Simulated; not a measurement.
# WSb2Cl6Te, r2SCAN: a self-consistent calculation at fixed positions

Program: an electronic-structure code (development build), plane waves with its own PAW datasets. The cell is a crystal's, with a point defect. It was generated, and needn't be a real material.

## Input

Lengths are in Å, energies in eV and positions fractional. Keys for the starting density, mixing and convergence are left out.

```yaml
crystal:
  lattice:
    - [0.003357, 5.047435, 5.092487]
    - [5.053084, 0.026125, 5.069719]
    - [5.063166, 5.034749, 0.016043]
  atoms:
    - { symbol: W, position: [0.015796, 0.938462, 0.021297] }
    - { symbol: Sb, position: [0.272404, 0.201678, 0.252153] }
    - { symbol: Sb, position: [0.749753, 0.773946, 0.754315] }
    - { symbol: Cl, position: [0.245005, 0.76687, 0.734693] }
    - { symbol: Cl, position: [0.705281, 0.246151, 0.783713] }
    - { symbol: Cl, position: [0.745115, 0.254618, 0.240182] }
    - { symbol: Cl, position: [0.252203, 0.752495, 0.25674] }
    - { symbol: Cl, position: [0.835898, 0.722854, 0.202156] }
    - { symbol: Cl, position: [0.235418, 0.206051, 0.808892] }
    - { symbol: Te, position: [0.593918, 0.470039, 0.428236] }
kpoints:
  mp_grid: { grid: [3, 3, 3], shift: [0.0, 0.0, 0.0] }
magnetization:
  spin_polarized: false
scf:
  occupations: { method: tetrahedron }
  lower_state_search: "off"
hamiltonian:
  pseudopotentials: { kind: paw }
  xc: r2scan
basis:
  ecutwfc: 500
```

## Result

- Free energy: -36885.8949 eV per cell, -3688.5895 eV per atom (its zero depends on the PAW datasets)
- Valence electrons: 102
- k-points at the start of the run: 14
- Spin: not polarised

Electrons near each atom are the smooth valence density's integral over a sphere (radii in Å: W 1.40, Sb 1.40, Cl 1.28, Te 1.40). The spheres may overlap, only waves up to 11 Å⁻¹ are summed, and the values aren't ionic charges.

| Atom | Electrons |
|---|---|
| W 1 | 12.70 |
| Sb 2 | 12.76 |
| Sb 3 | 12.78 |
| Cl 4 | 6.23 |
| Cl 5 | 6.20 |
| Cl 6 | 6.48 |
| Cl 7 | 6.26 |
| Cl 8 | 6.66 |
| Cl 9 | 6.20 |
| Te 10 | 14.36 |

Long-wave Fourier components of the smooth valence density, as its integral over the cell times exp(-iG·r), in electrons:

| h k l | d, Å | Re | Im |
|---|---|---|---|
| 1 1 1 | 5.852 | -6.50 | 1.09 |
| 1 0 0 | 5.846 | 0.28 | 5.30 |
| 0 0 1 | 5.827 | 4.04 | -7.49 |
| 0 1 0 | 5.811 | 4.33 | 2.38 |
| 1 1 0 | 5.073 | 9.56 | -1.01 |
| 0 1 1 | 5.056 | 7.61 | 9.51 |
| 1 0 1 | 5.028 | 9.68 | -3.77 |
| 2 1 1 | 3.585 | 30.0 | -5.14 |
| 1 0 -1 | 3.584 | 26.8 | -6.03 |
| 1 2 1 | 3.579 | 27.8 | 6.97 |
| 1 1 2 | 3.570 | 28.9 | 4.04 |
| 1 -1 0 | 3.561 | 24.5 | -19.8 |
| 0 1 -1 | 3.557 | 29.3 | -0.83 |
| 2 1 0 | 3.062 | -6.12 | 9.74 |

This state isn't known to be the ground state.
